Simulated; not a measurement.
# Ni2Ir4Ba2, PBE with spin-orbit coupling: a self-consistent calculation at fixed positions

Program: an electronic-structure code (development build), plane waves with its own PAW datasets. The cell is a known structure type with other elements put in, then strained and with its atoms displaced. It was generated, and needn't be a real material.

## Input

Lengths are in Å, energies in eV and positions fractional. Keys for the starting density, mixing and convergence are left out.

```yaml
crystal:
  lattice:
    - [3.15021, 4.899545, -0.138468]
    - [3.132372, -4.888435, 0.275194]
    - [-0.112865, 0.212676, -5.186197]
  atoms:
    - { symbol: Ni, position: [0.001949, 0.009581, 0.014149] }
    - { symbol: Ni, position: [0.003871, 0.024513, 0.516609] }
    - { symbol: Ir, position: [0.325207, 0.18695, 0.728035] }
    - { symbol: Ir, position: [0.659086, 0.831152, 0.248647] }
    - { symbol: Ir, position: [0.179049, 0.359908, 0.260392] }
    - { symbol: Ir, position: [0.834814, 0.658487, 0.759586] }
    - { symbol: Ba, position: [0.327923, 0.664834, 0.738428] }
    - { symbol: Ba, position: [0.660076, 0.346082, 0.241087] }
kpoints:
  mp_grid: { grid: [4, 4, 4], shift: [0.0, 0.0, 0.5] }
magnetization:
  noncollinear: true
  spin_orbit: true
scf:
  occupations: { method: gaussian, width: 0.1303 }
hamiltonian:
  pseudopotentials: { kind: paw_fr }
  xc: pbe
basis:
  ecutwfc: 420
```

## Result

- Free energy: -71448.4787 eV per cell, -8931.0598 eV per atom (its zero depends on the PAW datasets)
- Energy extrapolated to zero smearing: -71448.4213 eV per cell
- Valence electrons: 124
- k-points at the start of the run: 32
- Spin: spinor wavefunctions, with every site's spin moment under 0.01 μB

Electrons near each atom are the smooth valence density's integral over a sphere (radii in Å: Ni 1.38, Ir 1.40, Ba 1.40). The spheres may overlap, only waves up to 11 Å⁻¹ are summed, and the values aren't ionic charges.

| Atom | Electrons |
|---|---|
| Ni 1 | 18.86 |
| Ni 2 | 18.78 |
| Ir 3 | 16.32 |
| Ir 4 | 16.10 |
| Ir 5 | 16.16 |
| Ir 6 | 16.07 |
| Ba 7 | 7.66 |
| Ba 8 | 7.65 |

Long-wave Fourier components of the smooth valence density, as its integral over the cell times exp(-iG·r), in electrons:

| h k l | d, Å | Re | Im |
|---|---|---|---|
| 1 0 0 | 5.296 | 24.9 | -2.12 |
| 0 1 0 | 5.265 | 20.6 | -2.94 |
| 0 0 1 | 5.169 | -1.99 | 0.10 |
| 1 -1 0 | 4.881 | 53.3 | 4.23 |
| 0 1 -1 | 3.849 | 5.85 | 3.38 |
| 1 0 1 | 3.714 | 8.65 | 6.11 |
| 1 -1 1 | 3.706 | 31.2 | 0.17 |
| 1 0 -1 | 3.684 | -7.02 | 1.03 |
| 0 1 1 | 3.547 | -5.68 | 3.91 |
| 1 -1 -1 | 3.410 | -31.2 | -3.48 |
| 1 1 0 | 3.139 | -6.30 | -1.21 |
| 2 -1 0 | 2.897 | 33.0 | -0.98 |
| 1 -2 0 | 2.882 | 31.9 | 7.51 |
| 1 1 -1 | 2.737 | 0.09 | 1.06 |

This state isn't known to be the ground state.
